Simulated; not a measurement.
# YGa4Ti2, a composed functional: a self-consistent calculation at fixed positions

Program: an electronic-structure code (development build), plane waves with its own PAW datasets. The cell matches entry 1522456 of the Crystallography Open Database, at 0.995 times its volume per atom.

## Input

Lengths are in Å, energies in eV and positions fractional. Keys for the starting density, mixing and convergence are left out.

```yaml
crystal:
  lattice:
    - [-3.350332, 3.350332, 2.737369]
    - [3.350332, -3.350332, 2.737369]
    - [3.350332, 3.350332, -2.737369]
  atoms:
    - { symbol: "Y", position: [0.0, 0.0, 0.0] }
    - { symbol: Ga, position: [0.303, 0.303, 0.606] }
    - { symbol: Ga, position: [0.303, 0.697, 0.0] }
    - { symbol: Ga, position: [0.697, 0.697, 0.394] }
    - { symbol: Ga, position: [0.697, 0.303, 0.0] }
    - { symbol: Ti, position: [0.75, 0.25, 0.5] }
    - { symbol: Ti, position: [0.25, 0.75, 0.5] }
kpoints:
  mp_grid: { grid: [3, 3, 2], shift: [0, 0, 0] }
magnetization:
  spin_polarized: false
scf:
  occupations: { method: fermi_dirac, width: 0.0694 }
hamiltonian:
  pseudopotentials: { kind: paw }
  xc:
    exchange: pbe
    correlation: pbe
    exx: { coeff: 0.403, omega: 0.121 }
basis:
  ecutwfc: 420
```

## Result

The hybrid ran on the mesh above. Its free energy and density were then corrected to a 4×4×4 mesh, by adding the change that a PBE run showed between the two meshes.

- Free energy: -23989.5590 eV per cell, -3427.0799 eV per atom (its zero depends on the PAW datasets)
- Valence electrons: 87
- k-points at the start of the run: 8
- Spin: not polarised

Electrons near each atom are the smooth valence density's integral over a sphere (radii in Å: Y 1.40, Ga 1.40, Ti 1.40). The spheres may overlap, only waves up to 11 Å⁻¹ are summed, and the values aren't ionic charges.

| Atom | Electrons |
|---|---|
| Y 1 | 8.81 |
| Ga 2 | 12.24 |
| Ga 3 | 12.24 |
| Ga 4 | 12.24 |
| Ga 5 | 12.24 |
| Ti 6 | 10.83 |
| Ti 7 | 10.83 |

Long-wave Fourier components of the smooth valence density, as its integral over the cell times exp(-iG·r), in electrons:

| h k l | d, Å | Re | Im |
|---|---|---|---|
| 0 0 1 | 4.738 | -6.71 | 0.00 |
| 1 -1 0 | 4.738 | -6.74 | 0.00 |
| 0 1 0 | 4.240 | -6.59 | 0.00 |
| 0 1 -1 | 4.240 | -6.61 | 0.00 |
| 1 0 0 | 4.240 | -6.59 | 0.00 |
| 1 0 -1 | 4.240 | -6.61 | 0.00 |
| 1 -1 1 | 3.350 | -8.73 | 0.00 |
| 1 -1 -1 | 3.350 | -8.73 | 0.00 |
| 1 1 -1 | 2.737 | 26.5 | 0.00 |
| 0 1 -2 | 2.629 | 13.0 | 0.00 |
| 1 0 1 | 2.629 | 13.0 | 0.00 |
| 1 0 -2 | 2.629 | 13.0 | 0.00 |
| 1 -2 1 | 2.629 | 13.0 | 0.00 |
| 2 -1 0 | 2.629 | 13.0 | 0.00 |

This state isn't known to be the ground state.
